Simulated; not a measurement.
# Sn8Li8, PBE: a self-consistent calculation at fixed positions

Program: an electronic-structure code (development build), plane waves with its own PAW datasets. The cell is a known structure type with other elements put in, then strained and with its atoms displaced. It was generated, and needn't be a real material.

## Input

Lengths are in Å, energies in eV and positions fractional. Keys for the starting density, mixing and convergence are left out.

```yaml
crystal:
  lattice:
    - [-0.09531, -0.207011, 6.309616]
    - [5.254209, -5.588146, 3.24909]
    - [5.560096, 5.798723, -3.409983]
  atoms:
    - { symbol: Sn, position: [0.58311, 0.144438, 0.050403] }
    - { symbol: Sn, position: [0.260433, 0.410519, 0.169481] }
    - { symbol: Sn, position: [0.113919, 0.360028, 0.462755] }
    - { symbol: Sn, position: [0.939515, 0.044873, 0.323323] }
    - { symbol: Sn, position: [0.461792, 0.855265, 0.943757] }
    - { symbol: Sn, position: [0.787692, 0.537418, 0.865481] }
    - { symbol: Sn, position: [0.84951, 0.690913, 0.568936] }
    - { symbol: Sn, position: [0.99704, 0.941125, 0.669732] }
    - { symbol: Li, position: [0.939887, 0.205828, 0.975991] }
    - { symbol: Li, position: [0.661834, 0.509541, 0.195848] }
    - { symbol: Li, position: [0.67518, 0.285112, 0.561497] }
    - { symbol: Li, position: [0.49078, 0.981058, 0.309617] }
    - { symbol: Li, position: [0.026891, 0.815527, 0.0515] }
    - { symbol: Li, position: [0.386115, 0.432642, 0.797176] }
    - { symbol: Li, position: [0.326732, 0.701413, 0.456233] }
    - { symbol: Li, position: [0.478307, 0.03929, 0.698893] }
kpoints:
  mp_grid: { grid: [4, 3, 3], shift: [0.0, 0.5, 0.5] }
magnetization:
  spin_polarized: false
scf:
  occupations: { method: fermi_dirac }
  lower_state_search: "off"
hamiltonian:
  pseudopotentials: { kind: paw }
  xc: pbe
basis:
  ecutwfc: 420
```

## Result

- Free energy: -49833.0195 eV per cell, -3114.5637 eV per atom (its zero depends on the PAW datasets)
- Energy extrapolated to zero smearing: -49832.9560 eV per cell
- Valence electrons: 136
- k-points at the start of the run: 19
- Spin: not polarised

Electrons near each atom are the smooth valence density's integral over a sphere (radii in Å: Sn 1.40, Li 1.40). The spheres may overlap, only waves up to 11 Å⁻¹ are summed, and the values aren't ionic charges.

| Atom | Electrons |
|---|---|
| Sn 1 | 12.55 |
| Sn 2 | 12.27 |
| Sn 3 | 12.25 |
| Sn 4 | 12.38 |
| Sn 5 | 12.36 |
| Sn 6 | 12.26 |
| Sn 7 | 12.39 |
| Sn 8 | 12.41 |
| Li 9 | 2.59 |
| Li 10 | 2.51 |
| Li 11 | 2.52 |
| Li 12 | 2.45 |
| Li 13 | 2.49 |
| Li 14 | 2.57 |
| Li 15 | 2.45 |
| Li 16 | 2.51 |

Long-wave Fourier components of the smooth valence density, as its integral over the cell times exp(-iG·r), in electrons:

| h k l | d, Å | Re | Im |
|---|---|---|---|
| 0 0 1 | 7.909 | 2.87 | 0.89 |
| 0 1 0 | 7.622 | 4.37 | -2.17 |
| 1 1 -1 | 5.639 | -16.0 | -1.10 |
| 0 1 -1 | 5.578 | 24.0 | -3.21 |
| 1 0 -1 | 5.509 | -20.6 | 0.47 |
| 0 1 1 | 5.403 | -20.2 | -3.61 |
| 1 1 0 | 5.376 | -12.5 | 7.43 |
| 1 0 0 | 5.342 | 12.9 | 9.49 |
| 1 1 -2 | 4.074 | -54.6 | -5.11 |
| 1 0 -2 | 3.990 | -3.67 | 5.01 |
| 0 0 2 | 3.954 | 13.4 | -2.55 |
| 1 2 -1 | 3.942 | 5.89 | 4.56 |
| 1 2 0 | 3.818 | 41.8 | 4.66 |
| 0 2 0 | 3.811 | 15.0 | 9.73 |

This state isn't known to be the ground state.
